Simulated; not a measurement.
# VSnCu, a composed functional: a self-consistent calculation at fixed positions

Program: an electronic-structure code (development build), plane waves with its own PAW datasets. The cell is a known structure type with other elements put in, then strained and with its atoms displaced. It was generated, and needn't be a real material.

## Input

Lengths are in Å, energies in eV and positions fractional. Keys for the starting density, mixing and convergence are left out.

```yaml
crystal:
  lattice:
    - [-0.007771, 3.133228, 3.194979]
    - [3.123413, 0.037851, 3.149357]
    - [3.166802, 3.130994, -0.005538]
  atoms:
    - { symbol: V, position: [0.508743, 0.512109, 0.481713] }
    - { symbol: Sn, position: [0.320411, 0.195441, 0.268569] }
    - { symbol: Cu, position: [0.044547, 0.045286, 0.014779] }
kpoints:
  mp_grid: { grid: [5, 5, 5], shift: [0.5, 0.5, 0.5] }
magnetization:
  spin_polarized: false
scf:
  occupations: { method: cold, width: 0.0102 }
  lower_state_search: "off"
hamiltonian:
  pseudopotentials: { kind: paw }
  xc: { exchange: slater, correlation: lyp }
basis:
  ecutwfc: 420
```

## Result

- Free energy: -15177.3649 eV per cell, -5059.1216 eV per atom (its zero depends on the PAW datasets)
- Energy extrapolated to zero smearing: -15177.3648 eV per cell
- Valence electrons: 46
- k-points at the start of the run: 63
- Spin: not polarised

Electrons near each atom are the smooth valence density's integral over a sphere (radii in Å: V 1.40, Sn 1.40, Cu 1.40). The spheres may overlap, only waves up to 11 Å⁻¹ are summed, and the values aren't ionic charges.

| Atom | Electrons |
|---|---|
| V 1 | 11.90 |
| Sn 2 | 12.60 |
| Cu 3 | 18.45 |

Long-wave Fourier components of the smooth valence density, as its integral over the cell times exp(-iG·r), in electrons:

| h k l | d, Å | Re | Im |
|---|---|---|---|
| 1 0 0 | 3.653 | 1.66 | -12.4 |
| 0 0 1 | 3.650 | 5.22 | -12.0 |
| 1 1 1 | 3.642 | 5.09 | -0.28 |
| 0 1 0 | 3.583 | 8.91 | -12.4 |
| 1 1 0 | 3.174 | 12.5 | -8.26 |
| 0 1 1 | 3.148 | 14.0 | -7.08 |
| 1 0 1 | 3.113 | 15.1 | -0.33 |
| 1 0 -1 | 2.254 | 24.4 | -5.35 |
| 2 1 1 | 2.237 | 18.5 | -14.0 |
| 1 1 2 | 2.227 | 21.0 | -9.68 |
| 1 2 1 | 2.217 | 19.3 | -9.73 |
| 0 1 -1 | 2.208 | 23.5 | -0.92 |
| 1 -1 0 | 2.201 | 22.7 | -3.95 |
| 2 1 0 | 1.923 | 4.35 | -3.01 |

This state isn't known to be the ground state.
